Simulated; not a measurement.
# Cd6Lu2, a composed functional: a self-consistent calculation at fixed positions

Program: an electronic-structure code (development build), plane waves with its own PAW datasets. The cell is a known structure type with other elements put in, at an estimated volume, with no exact symmetry. It was generated, and needn't be a real material.

## Input

Lengths are in Å, energies in eV and positions fractional. Keys for the starting density, mixing and convergence are left out.

```yaml
crystal:
  lattice:
    - [3.5919506, 5.32232704, -0.01809012]
    - [3.59234365, -5.32259339, -0.01775992]
    - [0.02395589, 0.00014964, -4.82752434]
  atoms:
    - { symbol: Cd, position: [0.298547, 0.098587, 0.785869] }
    - { symbol: Cd, position: [0.730768, 0.884733, 0.253869] }
    - { symbol: Cd, position: [0.128115, 0.329672, 0.267221] }
    - { symbol: Cd, position: [0.879833, 0.733389, 0.751372] }
    - { symbol: Lu, position: [0.364936, 0.642023, 0.730725] }
    - { symbol: Lu, position: [0.648497, 0.379317, 0.275739] }
    - { symbol: Cd, position: [0.833284, 0.190954, 0.768024] }
    - { symbol: Cd, position: [0.177943, 0.830316, 0.244692] }
kpoints:
  mp_grid: { grid: [3, 3, 4], shift: [0.5, 0.5, 0.5] }
magnetization:
  spin_polarized: false
scf:
  occupations: { method: fermi_dirac }
  lower_state_search: "off"
hamiltonian:
  pseudopotentials: { kind: paw }
  xc:
    exchange: { pbe: { weight: 1.0, kappa: 0.887, mu: 0.2482 } }
    correlation: lyp
basis:
  ecutwfc: 420
```

## Result

- Free energy: -79180.4338 eV per cell, -9897.5542 eV per atom (its zero depends on the PAW datasets)
- Energy extrapolated to zero smearing: -79180.3396 eV per cell
- Valence electrons: 170
- k-points at the start of the run: 18
- Spin: not polarised

Electrons near each atom are the smooth valence density's integral over a sphere (radii in Å: Cd 1.40, Lu 1.40). The spheres may overlap, only waves up to 11 Å⁻¹ are summed, and the values aren't ionic charges.

| Atom | Electrons |
|---|---|
| Cd 1 | 18.86 |
| Cd 2 | 18.87 |
| Cd 3 | 18.86 |
| Cd 4 | 18.89 |
| Lu 5 | 22.81 |
| Lu 6 | 22.79 |
| Cd 7 | 18.83 |
| Cd 8 | 18.87 |

Long-wave Fourier components of the smooth valence density, as its integral over the cell times exp(-iG·r), in electrons:

| h k l | d, Å | Re | Im |
|---|---|---|---|
| 0 1 0 | 5.955 | 2.46 | 4.56 |
| 1 0 0 | 5.955 | 6.63 | 0.65 |
| 1 -1 0 | 5.322 | 3.81 | -0.27 |
| 0 0 1 | 4.827 | -1.80 | -0.30 |
| 1 0 1 | 3.765 | 12.9 | -4.50 |
| 0 1 1 | 3.765 | -2.11 | 4.81 |
| 0 1 -1 | 3.735 | 17.9 | -7.81 |
| 1 0 -1 | 3.735 | -8.05 | 0.40 |
| 1 1 0 | 3.592 | 18.1 | -0.39 |
| 1 -1 1 | 3.576 | -8.36 | -4.47 |
| 1 -1 -1 | 3.576 | 7.97 | -2.46 |
| 1 -2 0 | 3.182 | 0.83 | -15.0 |
| 2 -1 0 | 3.181 | 2.62 | 9.88 |
| 0 2 0 | 2.978 | -34.1 | 11.8 |

This state isn't known to be the ground state.
